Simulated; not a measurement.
# NbO6Ba2Tb, r2SCAN: a self-consistent calculation at fixed positions

Program: an electronic-structure code (development build), plane waves with its own PAW datasets. The cell matches entry 1528501 of the Crystallography Open Database, at 1.043 times its volume per atom.

## Input

Lengths are in Å, energies in eV and positions fractional. Keys for the starting density, mixing and convergence are left out.

```yaml
crystal:
  lattice:
    - [0.0, 6.069401, 0.0]
    - [6.069401, 0.0, 0.0]
    - [3.0347, 3.0347, -4.301193]
  atoms:
    - { symbol: Nb, position: [0.5, 0.5, 0.0] }
    - { symbol: O, position: [0.292, 0.242, 0.0] }
    - { symbol: O, position: [0.242, 0.708, 0.0] }
    - { symbol: O, position: [0.708, 0.758, 0.0] }
    - { symbol: O, position: [0.758, 0.292, 0.0] }
    - { symbol: Ba, position: [0.75, 0.25, 0.5] }
    - { symbol: Ba, position: [0.25, 0.75, 0.5] }
    - { symbol: O, position: [0.271, 0.271, 0.458] }
    - { symbol: O, position: [0.729, 0.729, 0.542] }
    - { symbol: Tb, position: [0.0, 0.0, 0.0] }
kpoints:
  mp_grid: { grid: [4, 4, 4], shift: [0.0, 0.0, 0.5] }
magnetization:
  spin_polarized: false
scf:
  occupations: { method: fermi_dirac, width: 0.0319 }
  lower_state_search: standard
hamiltonian:
  pseudopotentials: { kind: paw }
  xc: r2scan
basis:
  ecutwfc: 500
```

## Result

- Free energy: -29872.8987 eV per cell, -2987.2899 eV per atom (its zero depends on the PAW datasets)
- Energy extrapolated to zero smearing: -29872.8987 eV per cell
- Valence electrons: 88
- k-points at the start of the run: 32 (the crystal's symmetry wasn't imposed)
- Spin: not polarised

Electrons near each atom are the smooth valence density's integral over a sphere (radii in Å: Nb 1.40, O 0.95, Ba 1.40, Tb 1.40). The spheres may overlap, only waves up to 11 Å⁻¹ are summed, and the values aren't ionic charges.

| Atom | Electrons |
|---|---|
| Nb 1 | 11.94 |
| O 2 | 5.72 |
| O 3 | 5.72 |
| O 4 | 5.72 |
| O 5 | 5.72 |
| Ba 6 | 7.33 |
| Ba 7 | 7.33 |
| O 8 | 5.73 |
| O 9 | 5.73 |
| Tb 10 | 16.86 |

Long-wave Fourier components of the smooth valence density, as the integral over the cell of the density times exp(-iG·r), in electrons:

| h k l | d, Å | Re | Im |
|---|---|---|---|
| 0 1 0 | 4.959 | 1.75 | 0.00 |
| 1 0 0 | 4.959 | 1.76 | 0.00 |
| 0 1 1 | 4.959 | 1.76 | 0.00 |
| 1 0 1 | 4.959 | 1.76 | 0.00 |
| 0 0 1 | 4.301 | 23.2 | 0.00 |
| 1 -1 0 | 4.292 | 22.5 | 0.00 |
| 1 1 1 | 4.292 | 22.5 | 0.00 |
| 1 1 0 | 3.038 | 16.1 | 0.00 |
| 1 -1 1 | 3.038 | 16.2 | 0.00 |
| 1 -1 -1 | 3.038 | 16.1 | 0.00 |
| 1 1 2 | 3.038 | 16.1 | 0.00 |
| 0 2 1 | 3.035 | 17.4 | 0.00 |
| 2 0 1 | 3.035 | 17.4 | 0.00 |
| 0 1 -1 | 2.593 | 6.15 | 0.00 |

This state isn't known to be the ground state. Spin polarisation was switched off, and a magnetic state may lie much lower.
